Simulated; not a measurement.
# K2Sn2Sb2, a composed functional: a self-consistent calculation at fixed positions

Program: an electronic-structure code (development build), plane waves with its own PAW datasets. The cell is strained, with displaced atoms. It was generated, and needn't be a real material.

## Input

Lengths are in Å, energies in eV and positions fractional. Keys for the starting density, mixing and convergence are left out.

```yaml
crystal:
  lattice:
    - [2.139556, 3.753036, -0.011689]
    - [-2.106846, 3.734151, -0.02916]
    - [0.052776, -0.071246, 12.412833]
  atoms:
    - { symbol: K, position: [0.325803, 0.32215, 0.704087] }
    - { symbol: K, position: [0.680381, 0.689195, 0.200262] }
    - { symbol: Sn, position: [0.024773, 0.994783, 0.999842] }
    - { symbol: Sn, position: [0.974302, 0.005293, 0.494858] }
    - { symbol: Sb, position: [0.339218, 0.332841, 0.391971] }
    - { symbol: Sb, position: [0.677406, 0.692374, 0.890889] }
kpoints:
  mp_grid: { grid: [3, 3, 1], shift: [0, 0, 0] }
magnetization:
  spin_polarized: false
scf:
  occupations: { method: fermi_dirac }
hamiltonian:
  pseudopotentials: { kind: paw }
  xc:
    exchange: pbe
    correlation: pbe
    exx: { coeff: 0.242, omega: 0.158 }
basis:
  ecutwfc: 420
```

## Result

The hybrid ran on the mesh above. Its free energy and density were then corrected to a 5×5×2 mesh, by adding the change that a PBE run showed between the two meshes.

- Free energy: -28112.7712 eV per cell, -4685.4619 eV per atom (its zero depends on the PAW datasets)
- Valence electrons: 76
- k-points at the start of the run: 5
- Spin: not polarised

Electrons near each atom are the smooth valence density's integral over a sphere (radii in Å: K 1.40, Sn 1.40, Sb 1.40). The spheres may overlap, only waves up to 11 Å⁻¹ are summed, and the values aren't ionic charges.

| Atom | Electrons |
|---|---|
| K 1 | 7.86 |
| K 2 | 7.86 |
| Sn 3 | 12.29 |
| Sn 4 | 12.32 |
| Sb 5 | 13.26 |
| Sb 6 | 13.24 |

Long-wave Fourier components of the smooth valence density, as its integral over the cell times exp(-iG·r), in electrons:

| h k l | d, Å | Re | Im |
|---|---|---|---|
| 0 0 1 | 12.412 | 0.14 | -0.28 |
| 0 0 2 | 6.206 | 16.9 | 17.7 |
| 0 0 3 | 4.137 | -0.43 | -1.38 |
| 1 1 0 | 3.743 | -0.55 | 2.03 |
| 1 0 0 | 3.708 | 3.66 | 0.67 |
| 0 1 0 | 3.679 | 5.53 | 0.83 |
| 1 1 -1 | 3.595 | -3.86 | -16.6 |
| 1 1 1 | 3.573 | 0.07 | -19.0 |
| 1 0 1 | 3.554 | -0.56 | 14.0 |
| 1 0 -1 | 3.551 | 2.06 | 13.9 |
| 0 1 -1 | 3.540 | 2.72 | 17.7 |
| 0 1 1 | 3.515 | -0.32 | 18.1 |
| 1 1 -2 | 3.221 | 22.1 | 6.37 |
| 1 1 2 | 3.189 | 19.1 | -6.34 |

This state isn't known to be the ground state.
